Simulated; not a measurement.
# Ba2P2, PBE: a self-consistent calculation at fixed positions

Program: an electronic-structure code (development build), plane waves with its own PAW datasets. The cell is a known structure type with other elements put in, at an estimated volume. It was generated, and needn't be a real material.

## Input

Lengths are in Å, energies in eV and positions fractional. Keys for the starting density, mixing and convergence are left out.

```yaml
crystal:
  lattice:
    - [4.188642, 0.0, 0.0]
    - [-2.094321, 3.627472, 0.0]
    - [0.0, 0.0, 6.802014]
  atoms:
    - { symbol: Ba, position: [0.33333, 0.66667, 0.0] }
    - { symbol: Ba, position: [0.66666, 0.33333, 0.5] }
    - { symbol: P, position: [0.33333, 0.66667, 0.3775] }
    - { symbol: P, position: [0.66666, 0.33333, 0.8775] }
kpoints:
  mp_grid: { grid: [5, 5, 3], shift: [0.0, 0.0, 0.5] }
magnetization:
  spin_polarized: false
scf:
  occupations: { method: cold, width: 0.0271 }
  lower_state_search: "off"
hamiltonian:
  pseudopotentials: { kind: paw }
  xc: pbe
basis:
  ecutwfc: 420
```

## Result

- Free energy: -13406.2873 eV per cell, -3351.5718 eV per atom (its zero depends on the PAW datasets)
- Energy extrapolated to zero smearing: -13406.2873 eV per cell
- Valence electrons: 30
- k-points at the start of the run: 10
- Spin: not polarised

Electrons near each atom are the smooth valence density's integral over a sphere (radii in Å: Ba 1.40, P 1.39). The spheres may overlap, only waves up to 11 Å⁻¹ are summed, and the values aren't ionic charges.

| Atom | Electrons |
|---|---|
| Ba 1 | 7.81 |
| Ba 2 | 7.81 |
| P 3 | 4.90 |
| P 4 | 4.90 |

Long-wave Fourier components of the smooth valence density, as its integral over the cell times exp(-iG·r), in electrons:

| h k l | d, Å | Re | Im |
|---|---|---|---|
| 0 1 0 | 3.627 | -7.34 | 0.00 |
| 1 0 0 | 3.627 | -7.34 | 0.00 |
| 1 -1 0 | 3.627 | -7.34 | 0.00 |
| 0 0 2 | 3.401 | 8.61 | 4.80 |
| 0 1 1 | 3.201 | 2.60 | 4.04 |
| 0 1 -1 | 3.201 | -2.60 | 4.04 |
| 1 0 1 | 3.201 | -2.60 | -4.04 |
| 1 0 -1 | 3.201 | 2.60 | -4.04 |
| 1 -1 1 | 3.201 | 2.60 | 4.04 |
| 1 -1 -1 | 3.201 | -2.60 | 4.04 |
| 0 1 2 | 2.481 | -2.29 | -1.02 |
| 0 1 -2 | 2.481 | -2.29 | 1.02 |
| 1 0 2 | 2.481 | -2.29 | -1.02 |
| 1 0 -2 | 2.481 | -2.29 | 1.02 |

This state isn't known to be the ground state.
